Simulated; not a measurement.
# N5Ge4Ca11, r2SCAN: a self-consistent calculation at fixed positions

Program: an electronic-structure code (development build), plane waves with its own PAW datasets. The cell is a crystal's, with a point defect. It was generated, and needn't be a real material.

## Input

Lengths are in Å, energies in eV and positions fractional. Keys for the starting density, mixing and convergence are left out.

```yaml
crystal:
  lattice:
    - [9.623579, 4.658363, -0.003108]
    - [0.02019, 9.276348, -0.018973]
    - [0.003189, -0.009486, 4.868096]
  atoms:
    - { symbol: "N", position: [0.248076, 0.122137, 0.508212] }
    - { symbol: "N", position: [0.248964, 0.628669, 0.509265] }
    - { symbol: "N", position: [0.750719, 0.373836, 0.495133] }
    - { symbol: "N", position: [0.750464, 0.879624, 0.50397] }
    - { symbol: Ge, position: [0.998811, 0.004934, 0.003264] }
    - { symbol: Ge, position: [0.998691, 0.499274, 0.992754] }
    - { symbol: Ge, position: [0.497545, 0.247301, 0.005179] }
    - { symbol: Ge, position: [0.497183, 0.749835, 0.997552] }
    - { symbol: Ca, position: [0.997534, 0.248342, 0.502204] }
    - { symbol: Ca, position: [0.001659, 0.749031, 0.503036] }
    - { symbol: Ca, position: [0.500065, 0.00431, 0.502379] }
    - { symbol: Ca, position: [0.493519, 0.503322, 0.492192] }
    - { symbol: Ca, position: [0.248489, 0.376681, 0.502379] }
    - { symbol: Ca, position: [0.250579, 0.871825, 0.510258] }
    - { symbol: Ca, position: [0.749521, 0.123747, 0.497792] }
    - { symbol: Ca, position: [0.744558, 0.629593, 0.498543] }
    - { symbol: Ca, position: [0.246744, 0.126225, 0.005978] }
    - { symbol: Ca, position: [0.251119, 0.623889, 0.993797] }
    - { symbol: "N", position: [0.748161, 0.379691, 0.001436] }
    - { symbol: Ca, position: [0.751651, 0.871388, 0.006439] }
kpoints:
  mp_grid: { grid: [2, 2, 4], shift: [0.0, 0.0, 0.5] }
magnetization:
  spin_polarized: false
scf:
  occupations: { method: cold, width: 0.1234 }
  lower_state_search: "off"
hamiltonian:
  pseudopotentials: { kind: paw }
  xc: r2scan
basis:
  ecutwfc: 500
```

## Result

- Free energy: -39182.6883 eV per cell, -1959.1344 eV per atom (its zero depends on the PAW datasets)
- Energy extrapolated to zero smearing: -39182.6838 eV per cell
- Valence electrons: 191
- k-points at the start of the run: 8
- Spin: not polarised

Electrons near each atom are the smooth valence density's integral over a sphere (radii in Å: N 1.02, Ge 1.40, Ca 1.40). The spheres may overlap, only waves up to 11 Å⁻¹ are summed, and the values aren't ionic charges.

| Atom | Electrons |
|---|---|
| N 1 | 4.82 |
| N 2 | 4.86 |
| N 3 | 4.58 |
| N 4 | 4.83 |
| Ge 5 | 12.75 |
| Ge 6 | 12.75 |
| Ge 7 | 12.76 |
| Ge 8 | 12.75 |
| Ca 9 | 8.51 |
| Ca 10 | 8.55 |
| Ca 11 | 8.54 |
| Ca 12 | 8.50 |
| Ca 13 | 8.56 |
| Ca 14 | 8.62 |
| Ca 15 | 8.56 |
| Ca 16 | 8.51 |
| Ca 17 | 8.54 |
| Ca 18 | 8.54 |
| N 19 | 4.14 |
| Ca 20 | 8.53 |

Long-wave Fourier components of the smooth valence density, as its integral over the cell times exp(-iG·r), in electrons:

| h k l | d, Å | Re | Im |
|---|---|---|---|
| 1 0 0 | 9.613 | 0.01 | -4.98 |
| 1 1 0 | 8.369 | -2.63 | 2.84 |
| 0 1 0 | 8.341 | 3.24 | 3.07 |
| 2 1 0 | 5.283 | -2.26 | -3.87 |
| 1 -1 0 | 5.262 | 2.53 | 3.78 |
| 0 0 1 | 4.868 | -4.22 | 0.68 |
| 2 0 0 | 4.807 | 2.52 | 0.96 |
| 1 2 0 | 4.638 | 2.63 | 0.71 |
| 1 0 1 | 4.345 | 1.79 | -1.86 |
| 1 0 -1 | 4.341 | -1.37 | -3.79 |
| 1 1 -1 | 4.213 | -3.11 | 1.53 |
| 0 1 -1 | 4.212 | 2.85 | 1.91 |
| 1 1 1 | 4.202 | -2.34 | 0.44 |
| 0 1 1 | 4.197 | 0.33 | 0.93 |

This state isn't known to be the ground state.
